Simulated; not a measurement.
# NiO2H2, r2SCANh: a self-consistent calculation at fixed positions

Program: an electronic-structure code (development build), plane waves with its own PAW datasets. The cell matches entry 1548811 of the Crystallography Open Database, at 0.963 times its volume per atom.

## Input

Lengths are in Å, energies in eV and positions fractional. Keys for the starting density, mixing and convergence are left out.

```yaml
crystal:
  lattice:
    - [3.08813034, 0.0, 0.0]
    - [-1.54406517, 2.67440107, 0.0]
    - [0.0, 0.0, 4.54903683]
  atoms:
    - { symbol: Ni, position: [0.0, 0.0, 0.0], spin: 2.0 }
    - { symbol: O, position: [0.3333, 0.6667, 0.2153] }
    - { symbol: O, position: [0.6667, 0.3333, 0.7847] }
    - { symbol: H, position: [0.3333, 0.6667, 0.4537] }
    - { symbol: H, position: [0.6667, 0.3333, 0.5463] }
kpoints:
  mp_grid: { grid: [4, 4, 2], shift: [0, 0, 0] }
magnetization:
  spin_polarized: true
scf:
  occupations: { method: fermi_dirac, width: 0.02 }
hamiltonian:
  pseudopotentials: { kind: paw }
  xc: r2scanh
basis:
  ecutwfc: 500
```

## Result

The hybrid ran on the mesh above. Its free energy and density were then corrected to a 7×7×4 mesh, by adding the change that an r2SCAN run showed between the two meshes.

- Free energy: -7013.1044 eV per cell, -1402.6209 eV per atom (its zero depends on the PAW datasets)
- Valence electrons: 32
- k-points at the start of the run: 14
- Spin: collinear
- Total spin moment of the cell: about 2.0 μB

Electrons near each atom are the smooth valence density's integral over a sphere (radii in Å: Ni 1.38, O 0.95, H 0.66). The spheres may overlap, only waves up to 11 Å⁻¹ are summed, and the values aren't ionic charges. The spin moments are the program's own, from other spheres that don't overlap.

| Atom | Electrons | Spin moment, μB |
|---|---|---|
| Ni 1 | 17.82 | 1.70 |
| O 2 | 5.84 | 0.07 |
| O 3 | 5.84 | 0.07 |
| H 4 | 0.81 | 0.00 |
| H 5 | 0.81 | 0.00 |

Long-wave Fourier components of the smooth valence density, as its integral over the cell times exp(-iG·r), in electrons:

| h k l | d, Å | Re | Im |
|---|---|---|---|
| 0 0 1 | 4.549 | 16.5 | 0.00 |
| 1 0 0 | 2.674 | 8.16 | 0.00 |
| 0 1 0 | 2.674 | 8.16 | 0.00 |
| 1 -1 0 | 2.674 | 8.15 | 0.00 |
| 1 0 1 | 2.305 | 4.94 | 0.00 |
| 1 0 -1 | 2.305 | 17.6 | 0.00 |
| 0 1 1 | 2.305 | 17.6 | 0.00 |
| 0 1 -1 | 2.305 | 4.94 | 0.00 |
| 1 -1 1 | 2.305 | 17.6 | 0.00 |
| 1 -1 -1 | 2.305 | 4.94 | 0.00 |
| 0 0 2 | 2.275 | 5.56 | 0.00 |
| 1 0 2 | 1.733 | 9.78 | 0.00 |
| 1 0 -2 | 1.733 | 12.7 | 0.00 |
| 0 1 2 | 1.733 | 12.7 | 0.00 |

This state isn't known to be the ground state.
